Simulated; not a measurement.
# CaSnF6, PBE0: a self-consistent calculation at fixed positions

Program: an electronic-structure code (development build), plane waves with its own PAW datasets. The cell is a known structure type with other elements put in, at an estimated volume. It was generated, and needn't be a real material.

## Input

Lengths are in Å, energies in eV and positions fractional. Keys for the starting density, mixing and convergence are left out.

```yaml
crystal:
  lattice:
    - [2.700043, 4.676609, 0.0]
    - [-2.700043, 4.676609, 0.0]
    - [-2.700043, 1.558866, 4.808582]
  atoms:
    - { symbol: Ca, position: [0.5, 0.0, 0.5] }
    - { symbol: Sn, position: [0.0, 0.0, 0.0] }
    - { symbol: F, position: [0.421, 0.56, 0.249] }
    - { symbol: F, position: [0.019, 0.172, 0.249] }
    - { symbol: F, position: [0.809, 0.77, 0.249] }
    - { symbol: F, position: [0.579, 0.44, 0.751] }
    - { symbol: F, position: [0.981, 0.828, 0.751] }
    - { symbol: F, position: [0.191, 0.23, 0.751] }
kpoints:
  mp_grid: { grid: [2, 3, 2], shift: [0, 0, 0] }
magnetization:
  spin_polarized: false
scf:
  occupations: { method: gaussian, width: 0.0498 }
hamiltonian:
  pseudopotentials: { kind: paw }
  xc: pbe0
basis:
  ecutwfc: 420
```

## Result

The hybrid ran on the mesh above. Its free energy and density were then corrected to a 4×5×4 mesh, by adding the change that a PBE run showed between the two meshes.

- Free energy: -12701.7604 eV per cell, -1587.7200 eV per atom (its zero depends on the PAW datasets)
- Valence electrons: 66
- k-points at the start of the run: 8
- Spin: not polarised

Electrons near each atom are the smooth valence density's integral over a sphere (radii in Å: Ca 1.40, Sn 1.40, F 0.96). The spheres may overlap, only waves up to 11 Å⁻¹ are summed, and the values aren't ionic charges.

| Atom | Electrons |
|---|---|
| Ca 1 | 8.23 |
| Sn 2 | 12.33 |
| F 3 | 6.72 |
| F 4 | 6.72 |
| F 5 | 6.72 |
| F 6 | 6.72 |
| F 7 | 6.72 |
| F 8 | 6.72 |

Long-wave Fourier components of the smooth valence density, as its integral over the cell times exp(-iG·r), in electrons:

| h k l | d, Å | Re | Im |
|---|---|---|---|
| 0 0 1 | 4.809 | 3.40 | 0.00 |
| 0 1 1 | 4.449 | 9.15 | 0.00 |
| 1 0 0 | 4.449 | 9.15 | 0.00 |
| 1 1 0 | 4.449 | 9.15 | 0.00 |
| 0 1 0 | 3.924 | 12.0 | 0.00 |
| 1 0 -1 | 3.924 | 12.0 | 0.00 |
| 1 1 1 | 3.924 | 12.0 | 0.00 |
| 0 1 2 | 2.856 | 16.7 | 0.00 |
| 1 1 -1 | 2.856 | 16.7 | 0.00 |
| 1 0 1 | 2.856 | 16.7 | 0.00 |
| 1 2 1 | 2.700 | -1.36 | 0.00 |
| 1 -1 -1 | 2.700 | -1.35 | 0.00 |
| 2 1 0 | 2.700 | -1.36 | 0.00 |
| 1 0 -2 | 2.455 | -2.68 | 0.00 |

This state isn't known to be the ground state.
